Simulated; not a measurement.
# Zn2Br4, a composed functional: a self-consistent calculation at fixed positions

Program: an electronic-structure code (development build), plane waves with its own PAW datasets. The cell is strained, with displaced atoms. It was generated, and needn't be a real material.

## Input

Lengths are in Å, energies in eV and positions fractional. Keys for the starting density, mixing and convergence are left out.

```yaml
crystal:
  lattice:
    - [5.773083, 3.391103, -0.035958]
    - [-1.951931, 3.438856, 0.075807]
    - [-0.075218, -2.19658, 5.96389]
  atoms:
    - { symbol: Zn, position: [0.993345, 0.018952, 0.023315] }
    - { symbol: Zn, position: [0.472975, 0.564397, 0.003883] }
    - { symbol: Br, position: [0.133102, 0.390739, 0.767099] }
    - { symbol: Br, position: [0.611334, 0.854592, 0.774571] }
    - { symbol: Br, position: [0.403647, 0.145011, 0.269374] }
    - { symbol: Br, position: [0.868098, 0.662044, 0.2405] }
kpoints:
  mp_grid: { grid: [3, 5, 3], shift: [0.0, 0.5, 0.0] }
magnetization:
  spin_polarized: false
scf:
  occupations: { method: fermi_dirac }
  lower_state_search: "off"
hamiltonian:
  pseudopotentials: { kind: paw }
  xc: { exchange: b88, correlation: pbe }
basis:
  ecutwfc: 420
```

## Result

- Free energy: -17840.4090 eV per cell, -2973.4015 eV per atom (its zero depends on the PAW datasets)
- Energy extrapolated to zero smearing: -17840.4090 eV per cell
- Valence electrons: 52
- k-points at the start of the run: 23
- Spin: not polarised

Electrons near each atom are the smooth valence density's integral over a sphere (radii in Å: Zn 1.40, Br 1.40). The spheres may overlap, only waves up to 11 Å⁻¹ are summed, and the values aren't ionic charges.

| Atom | Electrons |
|---|---|
| Zn 1 | 10.89 |
| Zn 2 | 11.12 |
| Br 3 | 6.07 |
| Br 4 | 6.11 |
| Br 5 | 6.06 |
| Br 6 | 6.09 |

Long-wave Fourier components of the smooth valence density, as its integral over the cell times exp(-iG·r), in electrons:

| h k l | d, Å | Re | Im |
|---|---|---|---|
| 1 0 0 | 6.568 | -1.31 | -0.97 |
| 0 0 1 | 5.992 | 22.3 | -1.85 |
| 1 0 -1 | 4.928 | -0.88 | 0.37 |
| 1 0 1 | 4.053 | 1.57 | -1.59 |
| 0 1 0 | 3.797 | 0.39 | 3.50 |
| 0 1 -1 | 3.709 | 0.63 | 5.48 |
| 1 1 -1 | 3.348 | 14.8 | -1.30 |
| 1 -1 0 | 3.346 | 16.8 | 6.32 |
| 2 0 0 | 3.284 | 18.0 | 3.48 |
| 1 1 0 | 3.232 | 4.32 | -1.30 |
| 2 0 -1 | 3.148 | 4.14 | 4.68 |
| 1 -1 1 | 3.124 | 3.81 | 4.95 |
| 0 0 2 | 2.996 | 5.39 | -1.01 |
| 1 0 -2 | 2.950 | -0.24 | 1.77 |

This state isn't known to be the ground state.
